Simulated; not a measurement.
# Ba8B4, r2SCAN: a self-consistent calculation at fixed positions

Program: an electronic-structure code (development build), plane waves with its own PAW datasets. The cell is a known structure type with other elements put in, at an estimated volume. It was generated, and needn't be a real material.

## Input

Lengths are in Å, energies in eV and positions fractional. Keys for the starting density, mixing and convergence are left out.

```yaml
crystal:
  lattice:
    - [7.45859, 0.0, 0.0]
    - [0.0, 5.476972, 0.0]
    - [0.0, 0.0, 10.23836]
  atoms:
    - { symbol: Ba, position: [0.167, 0.25, 0.577] }
    - { symbol: Ba, position: [0.333, 0.75, 0.077] }
    - { symbol: Ba, position: [0.667, 0.25, 0.923] }
    - { symbol: Ba, position: [0.833, 0.75, 0.423] }
    - { symbol: Ba, position: [0.026, 0.25, 0.2] }
    - { symbol: Ba, position: [0.474, 0.75, 0.7] }
    - { symbol: Ba, position: [0.526, 0.25, 0.3] }
    - { symbol: Ba, position: [0.974, 0.75, 0.8] }
    - { symbol: B, position: [0.73, 0.25, 0.6] }
    - { symbol: B, position: [0.77, 0.75, 0.1] }
    - { symbol: B, position: [0.23, 0.25, 0.9] }
    - { symbol: B, position: [0.27, 0.75, 0.4] }
kpoints:
  mp_grid: { grid: [3, 4, 2], shift: [0.0, 0.0, 0.0] }
magnetization:
  spin_polarized: false
scf:
  occupations: { method: fermi_dirac }
  lower_state_search: "off"
hamiltonian:
  pseudopotentials: { kind: paw }
  xc: r2scan
basis:
  ecutwfc: 500
```

## Result

- Free energy: -48334.4008 eV per cell, -4027.8667 eV per atom (its zero depends on the PAW datasets)
- Energy extrapolated to zero smearing: -48334.1728 eV per cell
- Valence electrons: 92
- k-points at the start of the run: 12
- Spin: not polarised

Electrons near each atom are the smooth valence density's integral over a sphere (radii in Å: Ba 1.40, B 1.15). The spheres may overlap, only waves up to 11 Å⁻¹ are summed, and the values aren't ionic charges.

| Atom | Electrons |
|---|---|
| Ba 1 | 7.38 |
| Ba 2 | 7.38 |
| Ba 3 | 7.38 |
| Ba 4 | 7.38 |
| Ba 5 | 7.38 |
| Ba 6 | 7.38 |
| Ba 7 | 7.38 |
| Ba 8 | 7.38 |
| B 9 | 2.14 |
| B 10 | 2.14 |
| B 11 | 2.14 |
| B 12 | 2.14 |

Long-wave Fourier components of the smooth valence density, as its integral over the cell times exp(-iG·r), in electrons:

| h k l | d, Å | Re | Im |
|---|---|---|---|
| 1 0 1 | 6.029 | -2.88 | 0.00 |
| 1 0 -1 | 6.029 | -2.88 | 0.00 |
| 0 0 2 | 5.119 | -3.14 | 0.00 |
| 0 1 1 | 4.829 | -6.33 | 0.00 |
| 0 1 -1 | 4.829 | 6.33 | 0.00 |
| 1 0 2 | 4.221 | -9.48 | 0.00 |
| 1 0 -2 | 4.221 | 9.48 | 0.00 |
| 1 1 1 | 4.054 | 8.29 | 0.00 |
| 1 1 -1 | 4.054 | 8.29 | 0.00 |
| 1 -1 1 | 4.054 | -8.29 | 0.00 |
| 1 -1 -1 | 4.054 | -8.29 | 0.00 |
| 2 0 0 | 3.729 | 0.88 | 0.00 |
| 2 0 1 | 3.504 | 2.62 | 0.00 |
| 2 0 -1 | 3.504 | -2.62 | 0.00 |

This state isn't known to be the ground state.
